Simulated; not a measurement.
# O6Cu3LuBa2, a composed functional: a self-consistent calculation at fixed positions

Program: an electronic-structure code (development build), plane waves with its own PAW datasets. The cell is strained, with displaced atoms. It was generated, and needn't be a real material.

## Input

Lengths are in Å, energies in eV and positions fractional. Keys for the starting density, mixing and convergence are left out.

```yaml
crystal:
  lattice:
    - [3.782172, -0.005565, 0.01374]
    - [-0.005565, 3.793211, 0.000357]
    - [0.042369, 0.0011, 11.584324]
  atoms:
    - { symbol: O, position: [0.996744, 0.958974, 0.137267] }
    - { symbol: O, position: [0.011287, 0.99457, 0.851535] }
    - { symbol: Cu, position: [0.978671, 0.002453, 0.360824] }
    - { symbol: Cu, position: [0.976082, 0.985648, 0.637692] }
    - { symbol: Lu, position: [0.476655, 0.511116, 0.505179] }
    - { symbol: Ba, position: [0.498153, 0.501643, 0.186353] }
    - { symbol: Ba, position: [0.474982, 0.522607, 0.806717] }
    - { symbol: Cu, position: [0.970044, 0.99135, 0.996595] }
    - { symbol: O, position: [0.977787, 0.503321, 0.376478] }
    - { symbol: O, position: [0.518361, 0.007806, 0.37844] }
    - { symbol: O, position: [0.002828, 0.484304, 0.599423] }
    - { symbol: O, position: [0.489172, 0.993758, 0.622485] }
kpoints:
  mp_grid: { grid: [5, 5, 2], shift: [0.5, 0.0, 0.0] }
magnetization:
  spin_polarized: false
scf:
  occupations: { method: fermi_dirac }
  lower_state_search: "off"
hamiltonian:
  pseudopotentials: { kind: paw }
  xc:
    exchange: { pbe: { weight: 1.0, kappa: 1.21, mu: 0.1887 } }
    correlation: { pbe: { weight: 1.0, beta: 0.0361 } }
basis:
  ecutwfc: 420
```

## Result

- Free energy: -49885.6190 eV per cell, -4157.1349 eV per atom (its zero depends on the PAW datasets)
- Energy extrapolated to zero smearing: -49885.5805 eV per cell
- Valence electrons: 138
- k-points at the start of the run: 26
- Spin: not polarised

Electrons near each atom are the smooth valence density's integral over a sphere (radii in Å: O 0.95, Cu 1.40, Lu 1.40, Ba 1.40). The spheres may overlap, only waves up to 11 Å⁻¹ are summed, and the values aren't ionic charges.

| Atom | Electrons |
|---|---|
| O 1 | 5.78 |
| O 2 | 5.75 |
| Cu 3 | 19.60 |
| Cu 4 | 19.40 |
| Lu 5 | 23.19 |
| Ba 6 | 7.42 |
| Ba 7 | 7.43 |
| Cu 8 | 20.18 |
| O 9 | 5.71 |
| O 10 | 5.75 |
| O 11 | 5.77 |
| O 12 | 5.75 |

Long-wave Fourier components of the smooth valence density, as its integral over the cell times exp(-iG·r), in electrons:

| h k l | d, Å | Re | Im |
|---|---|---|---|
| 0 0 1 | 11.584 | -32.9 | 0.80 |
| 0 0 2 | 5.792 | 22.9 | -1.08 |
| 0 0 3 | 3.861 | 17.4 | 2.83 |
| 0 1 0 | 3.793 | 28.4 | 5.19 |
| 1 0 0 | 3.782 | 28.2 | 4.41 |
| 0 1 1 | 3.605 | 16.7 | 0.87 |
| 0 1 -1 | 3.605 | 18.6 | -0.25 |
| 1 0 1 | 3.603 | 18.7 | 1.07 |
| 1 0 -1 | 3.588 | 14.6 | 2.61 |
| 1 0 2 | 3.177 | -4.07 | 2.13 |
| 0 1 2 | 3.174 | -3.40 | 2.85 |
| 0 1 -2 | 3.173 | -7.77 | -0.71 |
| 1 0 -2 | 3.156 | -2.38 | -1.98 |
| 0 0 4 | 2.896 | -20.2 | -4.95 |

This state isn't known to be the ground state.
